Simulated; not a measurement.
# TmPd3, a composed functional: a self-consistent calculation at fixed positions

Program: an electronic-structure code (development build), plane waves with its own PAW datasets. The cell is a known structure type with other elements put in, at an estimated volume. It was generated, and needn't be a real material.

## Input

Lengths are in Å, energies in eV and positions fractional. Keys for the starting density, mixing and convergence are left out.

```yaml
crystal:
  lattice:
    - [4.111051, 0.0, 0.0]
    - [0.0, 4.111051, 0.0]
    - [0.0, 0.0, 4.111051]
  atoms:
    - { symbol: Tm, position: [0.0, 0.0, 0.0] }
    - { symbol: Pd, position: [0.0, 0.5, 0.5] }
    - { symbol: Pd, position: [0.5, 0.0, 0.5] }
    - { symbol: Pd, position: [0.5, 0.5, 0.0] }
kpoints:
  mp_grid: { grid: [5, 5, 5], shift: [0.0, 0.0, 0.0] }
magnetization:
  spin_polarized: false
scf:
  occupations: { method: gaussian, width: 0.0147 }
  lower_state_search: standard
hamiltonian:
  pseudopotentials: { kind: paw }
  xc: { exchange: r2scan, correlation: pbesol }
basis:
  ecutwfc: 500
```

## Result

- Free energy: -33917.9514 eV per cell, -8479.4879 eV per atom (its zero depends on the PAW datasets)
- Energy extrapolated to zero smearing: -33917.9495 eV per cell
- Valence electrons: 77
- k-points at the start of the run: 63 (the crystal's symmetry wasn't imposed)
- Spin: not polarised

Electrons near each atom are the smooth valence density's integral over a sphere (radii in Å: Tm 1.40, Pd 1.40). The spheres may overlap, only waves up to 11 Å⁻¹ are summed, and the values aren't ionic charges.

| Atom | Electrons |
|---|---|
| Tm 1 | 20.96 |
| Pd 2 | 17.35 |
| Pd 3 | 17.35 |
| Pd 4 | 17.35 |

Long-wave Fourier components of the smooth valence density, as its integral over the cell times exp(-iG·r), in electrons:

| h k l | d, Å | Re | Im |
|---|---|---|---|
| 0 0 1 | 4.111 | 4.08 | 0.00 |
| 0 1 0 | 4.111 | 4.08 | 0.00 |
| 1 0 0 | 4.111 | 4.08 | 0.00 |
| 0 1 1 | 2.907 | 4.04 | 0.00 |
| 0 1 -1 | 2.907 | 4.04 | 0.00 |
| 1 0 1 | 2.907 | 4.04 | 0.00 |
| 1 0 -1 | 2.907 | 4.04 | 0.00 |
| 1 1 0 | 2.907 | 4.04 | 0.00 |
| 1 -1 0 | 2.907 | 4.04 | 0.00 |
| 1 1 1 | 2.373 | 41.4 | 0.00 |
| 1 1 -1 | 2.373 | 41.4 | 0.00 |
| 1 -1 1 | 2.373 | 41.4 | 0.00 |
| 1 -1 -1 | 2.373 | 41.4 | 0.00 |
| 0 0 2 | 2.055 | 35.1 | 0.00 |

This state isn't known to be the ground state.
